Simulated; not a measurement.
# Os3Gd3NiHg, a composed functional: a self-consistent calculation at fixed positions

Program: an electronic-structure code (development build), plane waves with its own PAW datasets. The cell is a stack of two films. It was generated, and needn't be a real material.

## Input

Lengths are in Å, energies in eV and positions fractional. Keys for the starting density, mixing and convergence are left out.

```yaml
crystal:
  lattice:
    - [3.34751, 0.111869, 0.00266]
    - [-0.109244, -3.318139, -0.007442]
    - [0.012387, 0.035493, 15.549008]
  atoms:
    - { symbol: Os, position: [0.553347, 0.140421, 0.194738] }
    - { symbol: Os, position: [0.578411, 0.160878, 0.443715] }
    - { symbol: Os, position: [0.552959, 0.11702, 0.707016] }
    - { symbol: Gd, position: [0.00776, 0.683029, 0.045802] }
    - { symbol: Gd, position: [0.009587, 0.632893, 0.319189] }
    - { symbol: Gd, position: [0.102281, 0.63362, 0.568163] }
    - { symbol: Ni, position: [0.481312, 0.262405, 0.926079] }
    - { symbol: Hg, position: [0.040753, 0.815541, 0.844528] }
kpoints:
  mp_grid: { grid: [5, 5, 2], shift: [0.5, 0.0, 0.5] }
magnetization:
  spin_polarized: false
scf:
  occupations: { method: fermi_dirac }
  lower_state_search: standard
hamiltonian:
  pseudopotentials: { kind: paw }
  xc: { exchange: r2scan, correlation: pbe }
basis:
  ecutwfc: 500
```

## Result

- Free energy: -81863.2492 eV per cell, -10232.9061 eV per atom (its zero depends on the PAW datasets)
- Energy extrapolated to zero smearing: -81862.9551 eV per cell
- Valence electrons: 140
- k-points at the start of the run: 25
- Spin: not polarised

Electrons near each atom are the smooth valence density's integral over a sphere (radii in Å: Os 1.40, Gd 1.40, Ni 1.38, Hg 1.40). The spheres may overlap, only waves up to 11 Å⁻¹ are summed, and the values aren't ionic charges.

| Atom | Electrons |
|---|---|
| Os 1 | 14.54 |
| Os 2 | 14.68 |
| Os 3 | 14.40 |
| Gd 4 | 15.87 |
| Gd 5 | 15.98 |
| Gd 6 | 15.90 |
| Ni 7 | 17.58 |
| Hg 8 | 18.69 |

Long-wave Fourier components of the smooth valence density, as its integral over the cell times exp(-iG·r), in electrons:

| h k l | d, Å | Re | Im |
|---|---|---|---|
| 0 0 1 | 15.549 | 6.81 | 5.55 |
| 0 0 2 | 7.774 | 4.53 | 14.8 |
| 0 0 3 | 5.183 | -2.42 | 12.4 |
| 0 0 4 | 3.887 | -4.68 | 0.05 |
| 1 0 0 | 3.342 | 3.04 | -1.86 |
| 0 1 0 | 3.313 | 3.56 | 2.46 |
| 1 0 1 | 3.268 | 7.20 | -4.07 |
| 1 0 -1 | 3.267 | -7.24 | 0.76 |
| 0 1 -1 | 3.243 | 3.38 | -8.34 |
| 0 1 1 | 3.237 | 2.31 | 8.17 |
| 0 0 5 | 3.110 | -6.96 | -3.74 |
| 1 0 2 | 3.072 | 3.15 | -4.43 |
| 1 0 -2 | 3.069 | 2.52 | -6.77 |
| 0 1 -2 | 3.052 | -15.7 | -1.49 |

This state isn't known to be the ground state.
